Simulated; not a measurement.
# LiC3H9, r2SCAN: a self-consistent calculation at fixed positions

Program: an electronic-structure code (development build), plane waves with its own PAW datasets. The system is an isolated atom, molecule or cluster in a periodic box.

## Input

Lengths are in Å, energies in eV and positions fractional. Keys for the starting density, mixing and convergence are left out.

```yaml
crystal:
  lattice:
    - [15.372652, 0.0, 0.0]
    - [0.0, 16.005765, 0.0]
    - [0.0, 0.0, 16.063556]
  atoms:
    - { symbol: Li, position: [0.51302628, 0.500493886, 0.488132955] }
    - { symbol: C, position: [0.445524891, 0.412127271, 0.463607204] }
    - { symbol: H, position: [0.374916431, 0.437415954, 0.479581266] }
    - { symbol: H, position: [0.442271153, 0.409508349, 0.395354544] }
    - { symbol: H, position: [0.45844903, 0.360086494, 0.487157532] }
    - { symbol: C, position: [0.561097122, 0.497058085, 0.605659272] }
    - { symbol: H, position: [0.514126151, 0.521435465, 0.641208983] }
    - { symbol: H, position: [0.573353568, 0.425272832, 0.618461552] }
    - { symbol: H, position: [0.625083569, 0.524567141, 0.599909006] }
    - { symbol: C, position: [0.53527851, 0.587763893, 0.425600897] }
    - { symbol: H, position: [0.487080734, 0.639913506, 0.439913327] }
    - { symbol: H, position: [0.592160186, 0.609474117, 0.440690395] }
    - { symbol: H, position: [0.535784675, 0.568120221, 0.358791017] }
kpoints:
  mp_grid: { grid: [1, 1, 1], shift: [0.0, 0.0, 0.0] }
magnetization:
  spin_polarized: false
scf:
  occupations: { method: fermi_dirac, width: 0.0589 }
  lower_state_search: "off"
hamiltonian:
  pseudopotentials: { kind: paw }
  xc: r2scan
basis:
  ecutwfc: 500
```

## Result

- Free energy: -1098.0936 eV per cell, -84.4687 eV per atom (its zero depends on the PAW datasets)
- Energy extrapolated to zero smearing: -1098.0492 eV per cell
- Valence electrons: 24
- k-points at the start of the run: 1
- Spin: not polarised

Electrons near each atom are the smooth valence density's integral over a sphere (radii in Å: Li 1.40, C 1.06, H 0.66). The spheres may overlap, only waves up to 11 Å⁻¹ are summed, and the values aren't ionic charges.

| Atom | Electrons |
|---|---|
| Li 1 | 3.91 |
| C 2 | 4.40 |
| H 3 | 0.76 |
| H 4 | 0.86 |
| H 5 | 1.10 |
| C 6 | 4.26 |
| H 7 | 0.98 |
| H 8 | 0.77 |
| H 9 | 0.88 |
| C 10 | 4.41 |
| H 11 | 0.81 |
| H 12 | 1.04 |
| H 13 | 0.83 |

Long-wave Fourier components of the smooth valence density, as its integral over the cell times exp(-iG·r), in electrons:

| h k l | d, Å | Re | Im |
|---|---|---|---|
| 0 0 1 | 16.064 | -20.7 | -0.78 |
| 0 1 0 | 16.006 | -21.0 | -0.09 |
| 1 0 0 | 15.373 | -22.0 | 1.84 |
| 0 1 1 | 11.338 | 19.0 | 0.38 |
| 0 1 -1 | 11.338 | 17.0 | 0.30 |
| 1 0 1 | 11.106 | 17.4 | -0.20 |
| 1 0 -1 | 11.106 | 20.5 | -2.05 |
| 1 1 0 | 11.087 | 17.2 | -1.95 |
| 1 -1 0 | 11.087 | 21.3 | -1.86 |
| 1 1 1 | 9.125 | -14.1 | 1.56 |
| 1 1 -1 | 9.125 | -15.1 | 0.50 |
| 1 -1 1 | 9.125 | -15.9 | 0.45 |
| 1 -1 -1 | 9.125 | -20.9 | 2.40 |
| 0 0 2 | 8.032 | 12.7 | 2.28 |

This state isn't known to be the ground state.
